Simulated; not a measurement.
# Ir8Nd4, PBE: a self-consistent calculation at fixed positions

Program: an electronic-structure code (development build), plane waves with its own PAW datasets. The cell matches entry 1538594 of the Crystallography Open Database, at 0.962 times its volume per atom.

## Input

Lengths are in Å, energies in eV and positions fractional. Keys for the starting density, mixing and convergence are left out.

```yaml
crystal:
  lattice:
    - [3.75385292, 3.75385292, 7.50770584]
    - [-3.75385292, 3.75385292, 0.0]
    - [3.75385292, 3.75385292, 0.0]
  atoms:
    - { symbol: Ir, position: [0.125, 0.5, 0.625], spin: 1.0 }
    - { symbol: Ir, position: [0.625, 0.0, 0.625], spin: 1.0 }
    - { symbol: Ir, position: [0.375, 0.75, 0.625], spin: 1.0 }
    - { symbol: Ir, position: [0.875, 0.25, 0.625], spin: 1.0 }
    - { symbol: Ir, position: [0.125, 0.5, 0.125], spin: 1.0 }
    - { symbol: Ir, position: [0.625, 0.0, 0.125], spin: 1.0 }
    - { symbol: Ir, position: [0.375, 0.25, 0.625], spin: 1.0 }
    - { symbol: Ir, position: [0.875, 0.75, 0.625], spin: 1.0 }
    - { symbol: Nd, position: [0.0, 0.0, 0.0], spin: 3.0 }
    - { symbol: Nd, position: [0.5, 0.5, 0.0], spin: 3.0 }
    - { symbol: Nd, position: [0.25, 0.0, 0.25], spin: 3.0 }
    - { symbol: Nd, position: [0.75, 0.5, 0.25], spin: 3.0 }
kpoints:
  mp_grid: { grid: [3, 4, 4], shift: [0.5, 0.0, 0.5] }
magnetization:
  spin_polarized: true
scf:
  occupations: { method: gaussian, width: 0.0284 }
hamiltonian:
  pseudopotentials: { kind: paw }
  xc: pbe
basis:
  ecutwfc: 420
```

## Result

- Free energy: -124814.3468 eV per cell, -10401.1956 eV per atom (its zero depends on the PAW datasets)
- Energy extrapolated to zero smearing: -124814.3458 eV per cell
- Valence electrons: 192
- k-points at the start of the run: 24 (the crystal's symmetry wasn't imposed)
- Spin: collinear
- Total spin moment of the cell: about 12.0 μB

Electrons near each atom are the smooth valence density's integral over a sphere (radii in Å: Ir 1.40, Nd 1.40). The spheres may overlap, only waves up to 11 Å⁻¹ are summed, and the values aren't ionic charges. The spin moments are the program's own, from other spheres that don't overlap.

| Atom | Electrons | Spin moment, μB |
|---|---|---|
| Ir 1 | 16.21 | -0.13 |
| Ir 2 | 16.21 | -0.13 |
| Ir 3 | 16.22 | -0.13 |
| Ir 4 | 16.22 | -0.13 |
| Ir 5 | 16.22 | -0.12 |
| Ir 6 | 16.22 | -0.12 |
| Ir 7 | 16.22 | -0.13 |
| Ir 8 | 16.22 | -0.13 |
| Nd 9 | 11.73 | 3.10 |
| Nd 10 | 11.73 | 3.10 |
| Nd 11 | 11.73 | 3.10 |
| Nd 12 | 11.73 | 3.10 |

Long-wave Fourier components of the smooth valence density, as its integral over the cell times exp(-iG·r), in electrons:

| h k l | d, Å | Re | Im |
|---|---|---|---|
| 0 0 1 | 4.335 | -18.0 | 18.0 |
| 1 1 0 | 4.335 | -17.9 | 18.0 |
| 1 -1 0 | 4.335 | -18.0 | 17.9 |
| 2 0 1 | 4.335 | -18.0 | -18.0 |
| 0 2 0 | 2.654 | 21.8 | 0.00 |
| 1 -1 -1 | 2.654 | 21.8 | 0.00 |
| 3 1 1 | 2.654 | 21.8 | 0.00 |
| 1 1 -1 | 2.654 | 21.8 | 0.00 |
| 3 -1 1 | 2.654 | 21.8 | 0.00 |
| 2 0 2 | 2.654 | 21.8 | 0.00 |
| 2 2 1 | 2.264 | 28.2 | 28.2 |
| 0 2 1 | 2.264 | 28.2 | -28.2 |
| 2 0 -1 | 2.264 | 28.2 | -28.2 |
| 3 1 0 | 2.264 | 28.2 | 28.2 |

This state isn't known to be the ground state. An open f shell has many self-consistent states, and a run often ends in a higher one.
